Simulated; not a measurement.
# Hf3CuSi4, r2SCAN: a self-consistent calculation at fixed positions

Program: an electronic-structure code (development build), plane waves with its own PAW datasets. The cell is a crystal's, with a point defect. It was generated, and needn't be a real material.

## Input

Lengths are in Å, energies in eV and positions fractional. Keys for the starting density, mixing and convergence are left out.

```yaml
crystal:
  lattice:
    - [-0.08304, 3.738131, 0.04796]
    - [4.693478, -1.976409, 0.114989]
    - [-2.098422, 1.807088, -8.073034]
  atoms:
    - { symbol: Hf, position: [0.09697, 0.808467, 0.654855] }
    - { symbol: Hf, position: [0.727543, 0.399451, 0.881685] }
    - { symbol: Hf, position: [0.290964, 0.652355, 0.149249] }
    - { symbol: Cu, position: [0.942753, 0.991552, 0.002584] }
    - { symbol: Si, position: [0.391335, 0.430817, 0.617939] }
    - { symbol: Si, position: [0.573019, 0.63838, 0.362344] }
    - { symbol: Si, position: [0.475142, 0.731706, 0.80802] }
    - { symbol: Si, position: [0.518242, 0.253299, 0.14238] }
kpoints:
  mp_grid: { grid: [5, 4, 3], shift: [0.0, 0.0, 0.0] }
magnetization:
  spin_polarized: false
scf:
  occupations: { method: gaussian, width: 0.1676 }
  lower_state_search: "off"
hamiltonian:
  pseudopotentials: { kind: paw }
  xc: r2scan
basis:
  ecutwfc: 500
```

## Result

- Free energy: -56383.0053 eV per cell, -7047.8757 eV per atom (its zero depends on the PAW datasets)
- Energy extrapolated to zero smearing: -56382.9776 eV per cell
- Valence electrons: 113
- k-points at the start of the run: 31
- Spin: not polarised

Electrons near each atom are the smooth valence density's integral over a sphere (radii in Å: Hf 1.40, Cu 1.40, Si 1.40). The spheres may overlap, only waves up to 11 Å⁻¹ are summed, and the values aren't ionic charges.

| Atom | Electrons |
|---|---|
| Hf 1 | 24.43 |
| Hf 2 | 24.33 |
| Hf 3 | 24.35 |
| Cu 4 | 19.09 |
| Si 5 | 4.17 |
| Si 6 | 3.70 |
| Si 7 | 4.79 |
| Si 8 | 4.01 |

Long-wave Fourier components of the smooth valence density, as its integral over the cell times exp(-iG·r), in electrons:

| h k l | d, Å | Re | Im |
|---|---|---|---|
| 0 0 1 | 8.030 | 35.5 | 16.9 |
| 0 1 0 | 4.470 | -9.14 | 26.4 |
| 0 1 -1 | 4.464 | -9.31 | -14.0 |
| 0 0 2 | 4.015 | 2.14 | -19.2 |
| 0 1 1 | 3.515 | -0.72 | -5.56 |
| 0 1 -2 | 3.506 | -23.1 | -1.29 |
| 1 -1 1 | 3.489 | 37.4 | 9.91 |
| 1 0 0 | 3.402 | 16.8 | -5.23 |
| 1 -1 0 | 3.372 | -8.06 | -14.6 |
| 1 0 1 | 3.229 | -15.1 | 28.4 |
| 1 -1 2 | 3.052 | 28.6 | 10.5 |
| 1 0 -1 | 3.045 | 17.1 | 0.25 |
| 1 -1 -1 | 2.830 | -29.8 | 9.53 |
| 1 0 2 | 2.707 | -29.9 | 3.58 |

This state isn't known to be the ground state.
